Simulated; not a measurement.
# PNiHf, PBE: a self-consistent calculation at fixed positions

Program: an electronic-structure code (development build), plane waves with its own PAW datasets. The cell is a known structure type with other elements put in, then strained and with its atoms displaced. It was generated, and needn't be a real material.

## Input

Lengths are in Å, energies in eV and positions fractional. Keys for the starting density, mixing and convergence are left out.

```yaml
crystal:
  lattice:
    - [1.826568, 3.305623, 0.006125]
    - [-1.87823, 3.33545, 0.037172]
    - [-0.050342, 0.040533, 5.859463]
  atoms:
    - { symbol: P, position: [0.320374, 0.341811, 0.236526] }
    - { symbol: Ni, position: [0.359406, 0.308454, 0.628173] }
    - { symbol: Hf, position: [0.035319, 0.99536, 0.00456] }
kpoints:
  mp_grid: { grid: [6, 6, 3], shift: [0.5, 0.0, 0.0] }
magnetization:
  spin_polarized: false
scf:
  occupations: { method: fermi_dirac }
  lower_state_search: "off"
hamiltonian:
  pseudopotentials: { kind: paw }
  xc: pbe
basis:
  ecutwfc: 420
```

## Result

- Free energy: -22316.1947 eV per cell, -7438.7316 eV per atom (its zero depends on the PAW datasets)
- Energy extrapolated to zero smearing: -22316.1386 eV per cell
- Valence electrons: 49
- k-points at the start of the run: 54
- Spin: not polarised

Electrons near each atom are the smooth valence density's integral over a sphere (radii in Å: P 1.39, Ni 1.38, Hf 1.40). The spheres may overlap, only waves up to 11 Å⁻¹ are summed, and the values aren't ionic charges.

| Atom | Electrons |
|---|---|
| P 1 | 4.70 |
| Ni 2 | 17.21 |
| Hf 3 | 23.86 |

Long-wave Fourier components of the smooth valence density, as its integral over the cell times exp(-iG·r), in electrons:

| h k l | d, Å | Re | Im |
|---|---|---|---|
| 0 0 1 | 5.859 | 11.7 | 7.41 |
| 1 1 0 | 3.320 | 9.87 | 10.7 |
| 0 1 0 | 3.257 | 12.0 | -14.4 |
| 1 0 0 | 3.213 | 7.84 | -16.7 |
| 0 0 2 | 2.929 | 14.7 | -14.8 |
| 1 1 1 | 2.905 | 14.0 | -15.5 |
| 0 1 1 | 2.872 | 27.6 | 5.82 |
| 1 1 -1 | 2.872 | 28.0 | -6.63 |
| 1 0 -1 | 2.827 | 16.1 | 9.05 |
| 0 1 -1 | 2.821 | 12.2 | 11.9 |
| 1 0 1 | 2.808 | 27.7 | -2.67 |
| 1 1 2 | 2.211 | 23.7 | 1.47 |
| 0 1 2 | 2.201 | 3.36 | 4.63 |
| 1 1 -2 | 2.182 | 3.93 | -8.23 |

This state isn't known to be the ground state.
